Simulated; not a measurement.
# Y2Ru2O8, PBE: a self-consistent calculation at fixed positions

Program: an electronic-structure code (development build), plane waves with its own PAW datasets. The cell is a known structure type with other elements put in, at an estimated volume. It was generated, and needn't be a real material.

## Input

Lengths are in Å, energies in eV and positions fractional. Keys for the starting density, mixing and convergence are left out.

```yaml
crystal:
  lattice:
    - [-3.713789, 3.713789, 3.247644]
    - [3.713789, -3.713789, 3.247644]
    - [3.713789, 3.713789, -3.247644]
  atoms:
    - { symbol: "Y", position: [0.0, 0.0, 0.0] }
    - { symbol: "Y", position: [0.75, 0.25, 0.5] }
    - { symbol: Ru, position: [0.5, 0.5, 0.0] }
    - { symbol: Ru, position: [0.25, 0.75, 0.5] }
    - { symbol: O, position: [0.51, 0.34, 0.17] }
    - { symbol: O, position: [0.09, 0.42, 0.33] }
    - { symbol: O, position: [0.17, 0.34, 0.83] }
    - { symbol: O, position: [0.09, 0.76, 0.67] }
    - { symbol: O, position: [0.24, 0.91, 0.33] }
    - { symbol: O, position: [0.66, 0.49, 0.83] }
    - { symbol: O, position: [0.58, 0.91, 0.67] }
    - { symbol: O, position: [0.66, 0.83, 0.17] }
kpoints:
  mp_grid: { grid: [4, 4, 4], shift: [0.5, 0.5, 0.5] }
magnetization:
  spin_polarized: false
scf:
  occupations: { method: fermi_dirac }
  lower_state_search: "off"
hamiltonian:
  pseudopotentials: { kind: paw }
  xc: pbe
basis:
  ecutwfc: 420
```

## Result

- Free energy: -23989.0189 eV per cell, -1999.0849 eV per atom (its zero depends on the PAW datasets)
- Energy extrapolated to zero smearing: -23988.8672 eV per cell
- Valence electrons: 102
- k-points at the start of the run: 11
- Spin: not polarised

Electrons near each atom are the smooth valence density's integral over a sphere (radii in Å: Y 1.40, Ru 1.40, O 0.95). The spheres may overlap, only waves up to 11 Å⁻¹ are summed, and the values aren't ionic charges.

| Atom | Electrons |
|---|---|
| Y 1 | 8.66 |
| Y 2 | 8.66 |
| Ru 3 | 18.68 |
| Ru 4 | 18.68 |
| O 5 | 5.91 |
| O 6 | 5.91 |
| O 7 | 5.91 |
| O 8 | 5.91 |
| O 9 | 5.91 |
| O 10 | 5.91 |
| O 11 | 5.91 |
| O 12 | 5.91 |

Long-wave Fourier components of the smooth valence density, as its integral over the cell times exp(-iG·r), in electrons:

| h k l | d, Å | Re | Im |
|---|---|---|---|
| 0 1 0 | 4.889 | -8.80 | 8.80 |
| 0 1 -1 | 4.889 | -8.80 | -8.80 |
| 1 0 0 | 4.889 | -8.80 | -8.80 |
| 1 0 -1 | 4.889 | -8.80 | 8.80 |
| 1 -1 1 | 3.714 | 44.0 | 0.00 |
| 1 -1 -1 | 3.714 | 44.0 | 0.00 |
| 0 1 1 | 2.957 | -11.6 | -11.6 |
| 0 1 -2 | 2.957 | -11.6 | 11.6 |
| 1 0 1 | 2.957 | -11.6 | 11.6 |
| 1 0 -2 | 2.957 | -11.6 | -11.6 |
| 1 -2 0 | 2.957 | -11.6 | 11.6 |
| 1 -2 1 | 2.957 | -11.6 | -11.6 |
| 2 -1 0 | 2.957 | -11.6 | 11.6 |
| 2 -1 -1 | 2.957 | -11.6 | -11.6 |

This state isn't known to be the ground state.
